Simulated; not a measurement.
# O4Se4TiGd4, r2SCAN: a self-consistent calculation at fixed positions

Program: an electronic-structure code (development build), plane waves with its own PAW datasets. The cell is a slab in vacuum. It was generated, and needn't be a real material.

## Input

Lengths are in Å, energies in eV and positions fractional. Keys for the starting density, mixing and convergence are left out.

```yaml
crystal:
  lattice:
    - [9.537051, 0.0, 0.0]
    - [0.759127, 3.720088, 0.0]
    - [0.0, 0.0, 23.9733631]
  atoms:
    - { symbol: O, position: [0.350833, 0.280261, 0.36976567] }
    - { symbol: O, position: [0.558221, 0.671514, 0.35456018] }
    - { symbol: Se, position: [0.892421, 0.506145, 0.43694419] }
    - { symbol: Se, position: [0.743976, 0.079756, 0.59404594] }
    - { symbol: Se, position: [0.173323, 0.874843, 0.55005535] }
    - { symbol: Se, position: [0.466957, 0.767897, 0.48731423] }
    - { symbol: Ti, position: [0.993327, 0.022243, 0.36551665] }
    - { symbol: Gd, position: [0.221625, 0.370624, 0.44490078] }
    - { symbol: Gd, position: [0.438875, 0.25296, 0.58458461] }
    - { symbol: O, position: [0.161004, 0.872045, 0.40774173] }
    - { symbol: O, position: [0.490749, 0.718647, 0.64543982] }
    - { symbol: Gd, position: [0.01821, 0.419234, 0.63721213] }
    - { symbol: Gd, position: [0.609893, 0.180039, 0.41331082] }
kpoints:
  mp_grid: { grid: [2, 5, 1], shift: [0.0, 0.5, 0.0] }
magnetization:
  spin_polarized: false
scf:
  occupations: { method: gaussian, width: 0.1527 }
hamiltonian:
  pseudopotentials: { kind: paw }
  xc: r2scan
efield:
  axis: 3
  dipole_correction: true
  amplitude: -0.156
basis:
  ecutwfc: 500
```

## Result

- Free energy: -64050.5288 eV per cell, -4926.9638 eV per atom (its zero depends on the PAW datasets)
- Energy extrapolated to zero smearing: -64050.3973 eV per cell
- Valence electrons: 172
- k-points at the start of the run: 6
- Spin: not polarised

Electrons near each atom are the smooth valence density's integral over a sphere (radii in Å: O 0.95, Se 1.40, Ti 1.40, Gd 1.40). The spheres may overlap, only waves up to 11 Å⁻¹ are summed, and the values aren't ionic charges.

| Atom | Electrons |
|---|---|
| O 1 | 5.41 |
| O 2 | 5.41 |
| Se 3 | 14.99 |
| Se 4 | 14.78 |
| Se 5 | 15.03 |
| Se 6 | 15.15 |
| Ti 7 | 10.82 |
| Gd 8 | 16.03 |
| Gd 9 | 15.70 |
| O 10 | 5.74 |
| O 11 | 5.44 |
| Gd 12 | 15.73 |
| Gd 13 | 15.71 |

Long-wave Fourier components of the smooth valence density, as its integral over the cell times exp(-iG·r), in electrons:

| h k l | d, Å | Re | Im |
|---|---|---|---|
| 0 0 1 | 23.973 | -142 | -2.85 |
| 0 0 2 | 11.987 | 69.4 | 6.81 |
| 1 0 0 | 9.345 | -6.72 | -13.3 |
| 1 0 1 | 8.707 | 7.38 | 14.4 |
| 1 0 -1 | 8.707 | 8.42 | 12.3 |
| 0 0 3 | 7.991 | 6.07 | -11.5 |
| 1 0 2 | 7.370 | -9.85 | -12.8 |
| 1 0 -2 | 7.370 | -10.8 | -14.7 |
| 1 0 3 | 6.073 | 12.2 | 8.42 |
| 1 0 -3 | 6.073 | 10.6 | 19.9 |
| 0 0 4 | 5.993 | -50.1 | 15.1 |
| 1 0 4 | 5.045 | -13.0 | -4.13 |
| 1 0 -4 | 5.045 | -5.91 | -24.0 |
| 0 0 5 | 4.795 | 53.8 | -16.0 |

This state isn't known to be the ground state.
